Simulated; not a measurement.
# Ti2O4, r2SCAN: a self-consistent calculation at fixed positions

Program: an electronic-structure code (development build), plane waves with its own PAW datasets. The cell is strained, with displaced atoms. It was generated, and needn't be a real material.

## Input

Lengths are in Å, energies in eV and positions fractional. Keys for the starting density, mixing and convergence are left out.

```yaml
crystal:
  lattice:
    - [-1.94512552, 1.84890497, 4.69307116]
    - [1.89753853, -1.94354413, 4.71177328]
    - [1.93390496, 1.93232356, -4.73068798]
  atoms:
    - { symbol: Ti, position: [0.00358706, 0.99516057, 0.9953106], spin: 1.0 }
    - { symbol: Ti, position: [0.74372906, 0.25063496, 0.48669195], spin: 1.0 }
    - { symbol: O, position: [0.17335057, 0.17456705, 0.99651153], spin: 0.0 }
    - { symbol: O, position: [0.92752452, 0.43329198, 0.50279939], spin: 0.0 }
    - { symbol: O, position: [0.57347285, 0.06827542, 0.49552167], spin: 0.0 }
    - { symbol: O, position: [0.83242891, 0.81858, 0.00373082], spin: 0.0 }
kpoints:
  mp_grid: { grid: [5, 5, 7], shift: [0.5, 0.5, 0.0] }
magnetization:
  spin_polarized: true
scf:
  occupations: { method: fermi_dirac }
hamiltonian:
  pseudopotentials: { kind: paw }
  xc: r2scan
basis:
  ecutwfc: 500
```

## Result

- Free energy: -7287.2333 eV per cell, -1214.5389 eV per atom (its zero depends on the PAW datasets)
- Energy extrapolated to zero smearing: -7287.2333 eV per cell
- Valence electrons: 48
- k-points at the start of the run: 88
- Spin: collinear, with every site's spin moment under 0.01 μB

Electrons near each atom are the smooth valence density's integral over a sphere (radii in Å: Ti 1.40, O 0.95). The spheres may overlap, only waves up to 11 Å⁻¹ are summed, and the values aren't ionic charges.

| Atom | Electrons |
|---|---|
| Ti 1 | 13.24 |
| Ti 2 | 13.06 |
| O 3 | 5.98 |
| O 4 | 5.97 |
| O 5 | 5.94 |
| O 6 | 5.95 |

Long-wave Fourier components of the smooth valence density, as its integral over the cell times exp(-iG·r), in electrons:

| h k l | d, Å | Re | Im |
|---|---|---|---|
| 1 1 -1 | 4.702 | 0.23 | 0.12 |
| 1 0 -1 | 3.561 | 12.2 | -13.1 |
| 0 1 0 | 3.536 | 12.3 | -11.7 |
| 0 1 -1 | 3.532 | 12.8 | 12.4 |
| 1 0 0 | 3.484 | 12.3 | 12.0 |
| 1 -1 0 | 2.699 | -0.01 | -1.01 |
| 0 0 1 | 2.683 | 0.02 | -0.42 |
| 2 1 -2 | 2.438 | -1.34 | -2.06 |
| 1 2 -2 | 2.437 | -2.29 | 1.37 |
| 1 2 -1 | 2.414 | -1.49 | -1.73 |
| 2 1 -1 | 2.389 | -1.66 | 1.49 |
| 1 1 -2 | 2.352 | 2.47 | -1.01 |
| 2 2 -2 | 2.351 | 7.41 | -0.76 |
| 0 2 -1 | 2.348 | 2.01 | -0.49 |

This state isn't known to be the ground state.
